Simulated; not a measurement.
# S6Ba2Ag2Er2, PBE: a self-consistent calculation at fixed positions

Program: an electronic-structure code (development build), plane waves with its own PAW datasets. The cell matches entry 1509220 of the Crystallography Open Database, at 1.006 times its volume per atom.

## Input

Lengths are in Å, energies in eV and positions fractional. Keys for the starting density, mixing and convergence are left out.

```yaml
crystal:
  lattice:
    - [0.0, 4.021489, 0.0]
    - [8.686176, -2.010744, 0.0]
    - [1.951003, 0.0, -8.298614]
  atoms:
    - { symbol: S, position: [0.5, 0.0, 0.5] }
    - { symbol: S, position: [0.6764, 0.3528, 0.6986] }
    - { symbol: S, position: [0.3236, 0.6472, 0.3014] }
    - { symbol: S, position: [0.0, 0.0, 0.0] }
    - { symbol: S, position: [0.3263, 0.6526, 0.8683] }
    - { symbol: S, position: [0.6737, 0.3474, 0.1317] }
    - { symbol: Ba, position: [0.136, 0.272, 0.4315] }
    - { symbol: Ba, position: [0.864, 0.728, 0.5685] }
    - { symbol: Ag, position: [0.5138, 0.0276, 0.7911] }
    - { symbol: Ag, position: [0.4862, 0.9724, 0.2089] }
    - { symbol: Er, position: [0.1638, 0.3276, 0.9195] }
    - { symbol: Er, position: [0.8362, 0.6724, 0.0805] }
kpoints:
  mp_grid: { grid: [5, 2, 2], shift: [0.0, 0.5, 0.5] }
magnetization:
  spin_polarized: false
scf:
  occupations: { method: fermi_dirac }
  lower_state_search: "off"
hamiltonian:
  pseudopotentials: { kind: paw }
  xc: pbe
basis:
  ecutwfc: 420
```

## Result

- Free energy: -56682.8941 eV per cell, -4723.5745 eV per atom (its zero depends on the PAW datasets)
- Energy extrapolated to zero smearing: -56682.2869 eV per cell
- Valence electrons: 138
- k-points at the start of the run: 10
- Spin: not polarised

Electrons near each atom are the smooth valence density's integral over a sphere (radii in Å: S 1.32, Ba 1.40, Ag 1.40, Er 1.40). The spheres may overlap, only waves up to 11 Å⁻¹ are summed, and the values aren't ionic charges.

| Atom | Electrons |
|---|---|
| S 1 | 5.40 |
| S 2 | 5.36 |
| S 3 | 5.36 |
| S 4 | 5.34 |
| S 5 | 5.37 |
| S 6 | 5.37 |
| Ba 7 | 7.39 |
| Ba 8 | 7.39 |
| Ag 9 | 17.96 |
| Ag 10 | 17.96 |
| Er 11 | 19.97 |
| Er 12 | 19.97 |

Long-wave Fourier components of the smooth valence density, as its integral over the cell times exp(-iG·r), in electrons:

| h k l | d, Å | Re | Im |
|---|---|---|---|
| 0 1 0 | 8.456 | 11.7 | 0.00 |
| 0 0 1 | 8.299 | 33.5 | 0.00 |
| 0 1 1 | 6.744 | 10.2 | 0.00 |
| 0 1 -1 | 5.343 | -24.8 | 0.00 |
| 0 2 0 | 4.228 | 1.75 | 0.00 |
| 0 2 1 | 4.173 | -5.67 | 0.00 |
| 0 0 2 | 4.149 | -0.08 | 0.00 |
| 0 1 2 | 4.116 | 2.85 | 0.00 |
| 1 0 0 | 3.912 | -12.5 | 0.00 |
| 1 -1 0 | 3.912 | -12.5 | 0.00 |
| 1 0 1 | 3.613 | 14.3 | 0.00 |
| 1 -1 -1 | 3.613 | 14.3 | 0.00 |
| 1 -1 1 | 3.469 | 0.77 | 0.00 |
| 1 0 -1 | 3.469 | 0.77 | 0.00 |

This state isn't known to be the ground state.
